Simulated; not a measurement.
# Pr2Fe2O2As2, PBE: a self-consistent calculation at fixed positions

Program: an electronic-structure code (development build), plane waves with its own PAW datasets. The cell is strained, with displaced atoms. It was generated, and needn't be a real material.

## Input

Lengths are in Å, energies in eV and positions fractional. Keys for the starting density, mixing and convergence are left out.

```yaml
crystal:
  lattice:
    - [4.032747, -0.020175, -0.038651]
    - [-0.020175, 4.059023, -0.054608]
    - [-0.083363, -0.11778, 8.489763]
  atoms:
    - { symbol: Pr, position: [0.232092, 0.23098, 0.135279] }
    - { symbol: Pr, position: [0.777225, 0.795687, 0.846349] }
    - { symbol: Fe, position: [0.749591, 0.267706, 0.495152] }
    - { symbol: Fe, position: [0.245968, 0.730148, 0.499109] }
    - { symbol: O, position: [0.745497, 0.252938, 0.990685] }
    - { symbol: O, position: [0.266501, 0.757505, 0.990897] }
    - { symbol: As, position: [0.246789, 0.256852, 0.649861] }
    - { symbol: As, position: [0.716297, 0.75646, 0.337686] }
kpoints:
  mp_grid: { grid: [5, 5, 2], shift: [0.5, 0.5, 0.0] }
magnetization:
  spin_polarized: false
scf:
  occupations: { method: fermi_dirac }
  lower_state_search: "off"
hamiltonian:
  pseudopotentials: { kind: paw }
  xc: pbe
basis:
  ecutwfc: 420
```

## Result

- Free energy: -33684.9519 eV per cell, -4210.6190 eV per atom (its zero depends on the PAW datasets)
- Energy extrapolated to zero smearing: -33684.4895 eV per cell
- Valence electrons: 100
- k-points at the start of the run: 26
- Spin: not polarised

Electrons near each atom are the smooth valence density's integral over a sphere (radii in Å: Pr 1.40, Fe 1.40, O 0.95, As 1.40). The spheres may overlap, only waves up to 11 Å⁻¹ are summed, and the values aren't ionic charges.

| Atom | Electrons |
|---|---|
| Pr 1 | 10.46 |
| Pr 2 | 10.48 |
| Fe 3 | 15.77 |
| Fe 4 | 15.79 |
| O 5 | 5.69 |
| O 6 | 5.68 |
| As 7 | 14.32 |
| As 8 | 14.26 |

Long-wave Fourier components of the smooth valence density, as its integral over the cell times exp(-iG·r), in electrons:

| h k l | d, Å | Re | Im |
|---|---|---|---|
| 0 0 1 | 8.486 | -20.6 | 0.33 |
| 0 0 2 | 4.243 | 24.1 | 1.01 |
| 0 1 0 | 4.058 | 0.20 | -0.29 |
| 1 0 0 | 4.032 | -0.41 | -0.30 |
| 0 1 -1 | 3.700 | -2.52 | -0.36 |
| 1 0 -1 | 3.670 | -6.35 | -2.37 |
| 0 1 1 | 3.622 | 12.4 | 0.27 |
| 1 0 1 | 3.615 | 9.14 | 2.78 |
| 0 1 -2 | 2.974 | 24.9 | -4.11 |
| 1 0 -2 | 2.952 | 29.3 | -0.68 |
| 1 0 2 | 2.895 | -28.4 | -4.31 |
| 0 1 2 | 2.893 | -30.7 | -1.07 |
| 1 -1 0 | 2.875 | -1.28 | 3.54 |
| 1 1 0 | 2.845 | 1.74 | -0.50 |

This state isn't known to be the ground state.
